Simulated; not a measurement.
# K2Cl2B2F8, r2SCAN: a self-consistent calculation at fixed positions

Program: an electronic-structure code (development build), plane waves with its own PAW datasets. The cell is a known structure type with other elements put in, at an estimated volume, with no exact symmetry. It was generated, and needn't be a real material.

## Input

Lengths are in Å, energies in eV and positions fractional. Keys for the starting density, mixing and convergence are left out.

```yaml
crystal:
  lattice:
    - [5.29855042, -0.05931389, -0.12816184]
    - [-0.10609193, 9.48920397, -0.00291572]
    - [-0.11605134, -0.00147659, 4.57975723]
  atoms:
    - { symbol: K, position: [2.0e-05, 0.702489, 0.982552] }
    - { symbol: K, position: [0.498937, 0.299432, 0.476191] }
    - { symbol: Cl, position: [0.496993, 0.521128, 0.989269] }
    - { symbol: Cl, position: [0.002995, 0.48089, 0.485671] }
    - { symbol: B, position: [0.49771, 0.867924, 0.402983] }
    - { symbol: B, position: [0.998477, 0.133251, 0.901383] }
    - { symbol: F, position: [0.496774, 0.857809, 0.105362] }
    - { symbol: F, position: [0.996896, 0.143589, 0.604191] }
    - { symbol: F, position: [0.280656, 0.797372, 0.47284] }
    - { symbol: F, position: [0.221309, 0.200914, 0.964643] }
    - { symbol: F, position: [0.720725, 0.798707, 0.468065] }
    - { symbol: F, position: [0.776371, 0.199326, 0.96477] }
    - { symbol: F, position: [0.498421, 0.008214, 0.480184] }
    - { symbol: F, position: [0.004467, 0.990906, 0.975216] }
kpoints:
  mp_grid: { grid: [4, 2, 4], shift: [0.5, 0.0, 0.0] }
magnetization:
  spin_polarized: false
scf:
  occupations: { method: fermi_dirac }
  lower_state_search: "off"
hamiltonian:
  pseudopotentials: { kind: paw }
  xc: r2scan
basis:
  ecutwfc: 500
```

## Result

- Free energy: -12054.3821 eV per cell, -861.0273 eV per atom (its zero depends on the PAW datasets)
- Energy extrapolated to zero smearing: -12054.1836 eV per cell
- Valence electrons: 94
- k-points at the start of the run: 16
- Spin: not polarised

Electrons near each atom are the smooth valence density's integral over a sphere (radii in Å: K 1.40, Cl 1.28, B 1.15, F 0.96). The spheres may overlap, only waves up to 11 Å⁻¹ are summed, and the values aren't ionic charges.

| Atom | Electrons |
|---|---|
| K 1 | 7.82 |
| K 2 | 7.82 |
| Cl 3 | 5.97 |
| Cl 4 | 5.97 |
| B 5 | 6.59 |
| B 6 | 6.60 |
| F 7 | 6.84 |
| F 8 | 6.85 |
| F 9 | 6.87 |
| F 10 | 6.88 |
| F 11 | 6.85 |
| F 12 | 6.85 |
| F 13 | 6.84 |
| F 14 | 6.83 |

Long-wave Fourier components of the smooth valence density, as its integral over the cell times exp(-iG·r), in electrons:

| h k l | d, Å | Re | Im |
|---|---|---|---|
| 0 1 0 | 9.487 | 16.3 | 0.15 |
| 1 0 0 | 5.293 | -0.20 | -0.49 |
| 0 2 0 | 4.744 | -12.3 | -0.14 |
| 1 -1 0 | 4.667 | -0.25 | 4.86 |
| 1 1 0 | 4.579 | 0.20 | -4.71 |
| 0 0 1 | 4.576 | -0.12 | 0.24 |
| 0 1 -1 | 4.124 | -10.2 | -4.14 |
| 0 1 1 | 4.119 | 10.5 | -3.13 |
| 1 -2 0 | 3.572 | -0.34 | 19.6 |
| 1 0 -1 | 3.549 | 11.7 | -12.3 |
| 1 2 0 | 3.494 | 0.31 | -19.9 |
| 1 0 1 | 3.380 | 11.4 | 11.6 |
| 1 -1 -1 | 3.340 | 13.0 | -7.68 |
| 1 1 -1 | 3.309 | 12.4 | -7.44 |

This state isn't known to be the ground state.
